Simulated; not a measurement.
# BO2Cl2, PBE: a self-consistent calculation at fixed positions

Program: an electronic-structure code (development build), plane waves with its own PAW datasets. The system is an isolated atom, molecule or cluster in a periodic box.

## Input

Lengths are in Å, energies in eV and positions fractional. Keys for the starting density, mixing and convergence are left out.

```yaml
crystal:
  lattice:
    - [12.378486, 0.0, 0.0]
    - [0.0, 12.378486, 0.0]
    - [0.0, 0.0, 12.378486]
  atoms:
    - { symbol: B, position: [0.5, 0.5, 0.5] }
    - { symbol: O, position: [0.557955307, 0.557955307, 0.557955307] }
    - { symbol: O, position: [0.557955307, 0.442044693, 0.442044693] }
    - { symbol: Cl, position: [0.420656981, 0.579343019, 0.420656981] }
    - { symbol: Cl, position: [0.420656981, 0.420656981, 0.579343019] }
kpoints:
  mp_grid: { grid: [1, 1, 1], shift: [0.0, 0.0, 0.0] }
magnetization:
  spin_polarized: false
scf:
  occupations: { method: fermi_dirac }
  lower_state_search: "off"
hamiltonian:
  pseudopotentials: { kind: paw }
  xc: pbe
total_charge: 1
basis:
  ecutwfc: 420
```

## Result

- Free energy: -3434.4372 eV per cell, -686.8874 eV per atom (its zero depends on the PAW datasets)
- Energy extrapolated to zero smearing: -3434.2617 eV per cell
- Valence electrons: 28
- k-points at the start of the run: 1
- Spin: not polarised

Electrons near each atom are the smooth valence density's integral over a sphere (radii in Å: B 1.15, O 0.95, Cl 1.28). The spheres may overlap, only waves up to 11 Å⁻¹ are summed, and the values aren't ionic charges.

| Atom | Electrons |
|---|---|
| B 1 | 6.75 |
| O 2 | 5.59 |
| O 3 | 5.59 |
| Cl 4 | 6.14 |
| Cl 5 | 6.14 |

Long-wave Fourier components of the smooth valence density, as its integral over the cell times exp(-iG·r), in electrons:

| h k l | d, Å | Re | Im |
|---|---|---|---|
| 0 0 1 | 12.379 | -24.8 | 0.00 |
| 0 1 0 | 12.379 | -24.8 | 0.00 |
| 1 0 0 | 12.379 | -24.8 | -1.89 |
| 0 1 1 | 8.753 | 23.3 | 0.00 |
| 0 1 -1 | 8.753 | 20.7 | 0.00 |
| 1 0 1 | 8.753 | 22.0 | 1.32 |
| 1 0 -1 | 8.753 | 22.0 | 1.32 |
| 1 1 0 | 8.753 | 22.0 | 1.32 |
| 1 -1 0 | 8.753 | 22.0 | 1.32 |
| 1 1 1 | 7.147 | -20.6 | -2.63 |
| 1 1 -1 | 7.147 | -18.6 | 0.92 |
| 1 -1 1 | 7.147 | -18.6 | 0.92 |
| 1 -1 -1 | 7.147 | -20.6 | -2.63 |
| 0 0 2 | 6.189 | 16.7 | 0.00 |

This state isn't known to be the ground state.
